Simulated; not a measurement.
# Al2O2Cl2, HSE06: a self-consistent calculation at fixed positions

Program: an electronic-structure code (development build), plane waves with its own PAW datasets. The cell matches entry 9009194 of the Crystallography Open Database, at 0.996 times its volume per atom.

## Input

Lengths are in Å, energies in eV and positions fractional. Keys for the starting density, mixing and convergence are left out.

```yaml
crystal:
  lattice:
    - [3.61535652, 0.0, 0.0]
    - [0.0, 3.60536935, 0.0]
    - [0.0, 0.0, 7.66016147]
  atoms:
    - { symbol: Al, position: [0.0, 0.5, 0.07] }
    - { symbol: Al, position: [0.5, 0.0, 0.93] }
    - { symbol: O, position: [0.0, 0.0, 0.94] }
    - { symbol: O, position: [0.5, 0.5, 0.06] }
    - { symbol: Cl, position: [0.0, 0.0, 0.3] }
    - { symbol: Cl, position: [0.5, 0.5, 0.7] }
kpoints:
  mp_grid: { grid: [3, 3, 2], shift: [0, 0, 0] }
magnetization:
  spin_polarized: false
scf:
  occupations: { method: fermi_dirac, width: 0.048 }
hamiltonian:
  pseudopotentials: { kind: paw }
  xc: hse06
basis:
  ecutwfc: 420
```

## Result

The hybrid ran on the mesh above. Its free energy and density were then corrected to a 5×5×3 mesh, by adding the change that a PBE run showed between the two meshes.

- Free energy: -4378.2273 eV per cell, -729.7046 eV per atom (its zero depends on the PAW datasets)
- Valence electrons: 32
- k-points at the start of the run: 8
- Spin: not polarised

Electrons near each atom are the smooth valence density's integral over a sphere (radii in Å: Al 1.40, O 0.95, Cl 1.28). The spheres may overlap, only waves up to 11 Å⁻¹ are summed, and the values aren't ionic charges.

| Atom | Electrons |
|---|---|
| Al 1 | 3.17 |
| Al 2 | 3.17 |
| O 3 | 5.90 |
| O 4 | 5.90 |
| Cl 5 | 6.24 |
| Cl 6 | 6.24 |

Long-wave Fourier components of the smooth valence density, as its integral over the cell times exp(-iG·r), in electrons:

| h k l | d, Å | Re | Im |
|---|---|---|---|
| 0 0 1 | 7.660 | 10.7 | 0.00 |
| 0 0 2 | 3.830 | 0.92 | 0.00 |
| 1 0 1 | 3.269 | 0.00 | -4.43 |
| 1 0 -1 | 3.269 | 0.00 | 4.43 |
| 0 1 1 | 3.262 | 0.00 | -3.58 |
| 0 1 -1 | 3.262 | 0.00 | 3.58 |
| 1 0 2 | 2.629 | 0.00 | 8.44 |
| 1 0 -2 | 2.629 | 0.00 | -8.44 |
| 0 1 2 | 2.625 | 0.00 | 9.18 |
| 0 1 -2 | 2.625 | 0.00 | -9.18 |
| 0 0 3 | 2.553 | 7.71 | 0.00 |
| 1 1 0 | 2.553 | 13.3 | 0.00 |
| 1 -1 0 | 2.553 | 13.3 | 0.00 |
| 1 1 1 | 2.422 | 5.73 | 0.00 |

This state isn't known to be the ground state.
